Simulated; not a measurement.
# F2Pd2Pt2Se2, PBE: a self-consistent calculation at fixed positions

Program: an electronic-structure code (development build), plane waves with its own PAW datasets. The cell is a known structure type with other elements put in, then strained and with its atoms displaced. It was generated, and needn't be a real material.

## Input

Lengths are in Å, energies in eV and positions fractional. Keys for the starting density, mixing and convergence are left out.

```yaml
crystal:
  lattice:
    - [3.823654, 0.000811, 0.000389]
    - [0.000811, 3.824941, -0.000379]
    - [0.000844, -0.000824, 8.312623]
  atoms:
    - { symbol: F, position: [0.237304, 0.755705, 0.499479] }
    - { symbol: F, position: [0.763365, 0.240861, 0.500031] }
    - { symbol: Pd, position: [0.23988, 0.251773, 0.157191] }
    - { symbol: Pd, position: [0.732887, 0.736543, 0.836124] }
    - { symbol: Pt, position: [0.267677, 0.773345, 0.001124] }
    - { symbol: Pt, position: [0.728609, 0.244507, 0.007215] }
    - { symbol: Se, position: [0.278068, 0.257804, 0.666729] }
    - { symbol: Se, position: [0.759112, 0.733516, 0.327019] }
kpoints:
  mp_grid: { grid: [5, 5, 2], shift: [0.5, 0.5, 0.5] }
magnetization:
  spin_polarized: false
scf:
  occupations: { method: fermi_dirac }
  lower_state_search: "off"
hamiltonian:
  pseudopotentials: { kind: paw }
  xc: pbe
basis:
  ecutwfc: 420
```

## Result

- Free energy: -51535.3662 eV per cell, -6441.9208 eV per atom (its zero depends on the PAW datasets)
- Energy extrapolated to zero smearing: -51535.2479 eV per cell
- Valence electrons: 118
- k-points at the start of the run: 25
- Spin: not polarised

Electrons near each atom are the smooth valence density's integral over a sphere (radii in Å: F 0.96, Pd 1.40, Pt 1.40, Se 1.40). The spheres may overlap, only waves up to 11 Å⁻¹ are summed, and the values aren't ionic charges.

| Atom | Electrons |
|---|---|
| F 1 | 6.61 |
| F 2 | 6.61 |
| Pd 3 | 18.14 |
| Pd 4 | 17.87 |
| Pt 5 | 17.73 |
| Pt 6 | 17.72 |
| Se 7 | 14.53 |
| Se 8 | 14.53 |

Long-wave Fourier components of the smooth valence density, as its integral over the cell times exp(-iG·r), in electrons:

| h k l | d, Å | Re | Im |
|---|---|---|---|
| 0 0 1 | 8.313 | 23.4 | -0.80 |
| 0 0 2 | 4.156 | 13.7 | -2.42 |
| 0 1 0 | 3.825 | -0.25 | -0.21 |
| 1 0 0 | 3.824 | -4.26 | 0.09 |
| 0 1 -1 | 3.475 | 3.56 | 0.10 |
| 0 1 1 | 3.474 | 0.17 | -0.44 |
| 1 0 1 | 3.474 | -4.36 | -4.35 |
| 1 0 -1 | 3.474 | -2.61 | 3.96 |
| 0 1 -2 | 2.815 | 41.6 | -0.34 |
| 1 0 2 | 2.814 | -36.9 | -1.16 |
| 0 1 2 | 2.814 | -34.2 | -2.71 |
| 1 0 -2 | 2.814 | 35.4 | -2.11 |
| 0 0 3 | 2.771 | 8.30 | -1.79 |
| 1 1 0 | 2.705 | -11.4 | -1.61 |

This state isn't known to be the ground state.
